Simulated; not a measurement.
# PdAg2, a composed functional: a self-consistent calculation at fixed positions

Program: an electronic-structure code (development build), plane waves with its own PAW datasets. The cell is a known structure type with other elements put in, then strained and with its atoms displaced. It was generated, and needn't be a real material.

## Input

Lengths are in Å, energies in eV and positions fractional. Keys for the starting density, mixing and convergence are left out.

```yaml
crystal:
  lattice:
    - [0.004369, 2.954651, -0.022418]
    - [2.936353, 0.004369, 0.00012]
    - [1.470129, 1.522797, -5.73789]
  atoms:
    - { symbol: Pd, position: [0.040214, 0.986844, 0.001557] }
    - { symbol: Ag, position: [0.324177, 0.33761, 0.262403] }
    - { symbol: Ag, position: [0.662994, 0.643642, 0.728022] }
kpoints:
  mp_grid: { grid: [4, 4, 2], shift: [0, 0, 0] }
magnetization:
  spin_polarized: false
scf:
  occupations: { method: fermi_dirac, width: 0.1025 }
hamiltonian:
  pseudopotentials: { kind: paw }
  xc: { exchange: pbe, correlation: pbe, exx: { coeff: 0.142 } }
basis:
  ecutwfc: 420
```

## Result

The hybrid ran on the mesh above. Its free energy and density were then corrected to a 6×6×3 mesh, by adding the change that a PBE run showed between the two meshes.

- Free energy: -22156.9044 eV per cell, -7385.6348 eV per atom (its zero depends on the PAW datasets)
- Valence electrons: 56
- k-points at the start of the run: 20
- Spin: not polarised

Electrons near each atom are the smooth valence density's integral over a sphere (radii in Å: Pd 1.40, Ag 1.40). The spheres may overlap, only waves up to 11 Å⁻¹ are summed, and the values aren't ionic charges.

| Atom | Electrons |
|---|---|
| Pd 1 | 17.70 |
| Ag 2 | 18.30 |
| Ag 3 | 18.21 |

Long-wave Fourier components of the smooth valence density, as its integral over the cell times exp(-iG·r), in electrons:

| h k l | d, Å | Re | Im |
|---|---|---|---|
| 0 0 1 | 5.726 | 12.3 | -0.26 |
| 1 0 1 | 2.871 | -9.04 | -4.34 |
| 0 0 2 | 2.863 | -12.6 | -1.65 |
| 1 0 0 | 2.850 | -0.95 | -3.28 |
| 0 1 0 | 2.844 | -2.73 | 0.10 |
| 0 1 1 | 2.844 | -7.07 | -0.81 |
| 1 0 2 | 2.354 | 22.3 | -1.13 |
| 0 1 -1 | 2.328 | 26.7 | 1.35 |
| 0 1 2 | 2.327 | 23.8 | 2.33 |
| 1 0 -1 | 2.320 | 27.3 | -1.99 |
| 1 1 1 | 2.086 | 24.3 | 0.73 |
| 1 -1 0 | 2.080 | 25.0 | -2.92 |
| 1 1 2 | 1.966 | 10.9 | -0.75 |
| 1 -1 1 | 1.961 | 6.70 | -2.44 |

This state isn't known to be the ground state.
